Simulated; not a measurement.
# Ba2O6MnW, r2SCAN: a self-consistent calculation at fixed positions

Program: an electronic-structure code (development build), plane waves with its own PAW datasets. The cell matches entry 1528638 of the Crystallography Open Database, at 1.040 times its volume per atom.

## Input

Lengths are in Å, energies in eV and positions fractional. Keys for the starting density, mixing and convergence are left out.

```yaml
crystal:
  lattice:
    - [0.0, 4.15070565, 4.15070565]
    - [4.15070565, 0.0, 4.15070565]
    - [4.15070565, 4.15070565, 0.0]
  atoms:
    - { symbol: Ba, position: [0.25, 0.25, 0.25] }
    - { symbol: Ba, position: [0.75, 0.75, 0.75] }
    - { symbol: O, position: [0.75, 0.25, 0.25] }
    - { symbol: O, position: [0.25, 0.75, 0.25] }
    - { symbol: O, position: [0.25, 0.75, 0.75] }
    - { symbol: O, position: [0.75, 0.25, 0.75] }
    - { symbol: O, position: [0.25, 0.25, 0.75] }
    - { symbol: O, position: [0.75, 0.75, 0.25] }
    - { symbol: Mn, position: [0.0, 0.0, 0.0] }
    - { symbol: W, position: [0.5, 0.5, 0.5] }
kpoints:
  mp_grid: { grid: [4, 4, 4], shift: [0.0, 0.0, 0.0] }
magnetization:
  spin_polarized: false
scf:
  occupations: { method: fermi_dirac, width: 0.0295 }
  lower_state_search: "off"
hamiltonian:
  pseudopotentials: { kind: paw }
  xc: r2scan
basis:
  ecutwfc: 500
```

## Result

- Free energy: -29650.2344 eV per cell, -2965.0234 eV per atom (its zero depends on the PAW datasets)
- Energy extrapolated to zero smearing: -29650.2173 eV per cell
- Valence electrons: 85
- k-points at the start of the run: 8
- Spin: not polarised

Electrons near each atom are the smooth valence density's integral over a sphere (radii in Å: Ba 1.40, O 0.95, Mn 1.40, W 1.40). The spheres may overlap, only waves up to 11 Å⁻¹ are summed, and the values aren't ionic charges.

| Atom | Electrons |
|---|---|
| Ba 1 | 7.36 |
| Ba 2 | 7.36 |
| O 3 | 5.67 |
| O 4 | 5.67 |
| O 5 | 5.67 |
| O 6 | 5.67 |
| O 7 | 5.67 |
| O 8 | 5.67 |
| Mn 9 | 14.60 |
| W 10 | 12.40 |

Long-wave Fourier components of the smooth valence density, as the integral over the cell of the density times exp(-iG·r), in electrons:

| h k l | d, Å | Re | Im |
|---|---|---|---|
| 0 0 1 | 4.793 | 2.33 | 0.00 |
| 0 1 0 | 4.793 | 2.33 | 0.00 |
| 1 0 0 | 4.793 | 2.33 | 0.00 |
| 1 1 1 | 4.793 | 2.33 | 0.00 |
| 0 1 1 | 4.151 | 21.0 | 0.00 |
| 1 0 1 | 4.151 | 21.0 | 0.00 |
| 1 1 0 | 4.151 | 21.0 | 0.00 |
| 0 1 -1 | 2.935 | 14.7 | 0.00 |
| 1 0 -1 | 2.935 | 14.7 | 0.00 |
| 1 1 2 | 2.935 | 14.7 | 0.00 |
| 1 2 1 | 2.935 | 14.7 | 0.00 |
| 1 -1 0 | 2.935 | 14.7 | 0.00 |
| 2 1 1 | 2.935 | 14.7 | 0.00 |
| 0 1 2 | 2.503 | 3.46 | 0.00 |

This state isn't known to be the ground state. Spin polarisation was switched off, and a magnetic state may lie much lower.
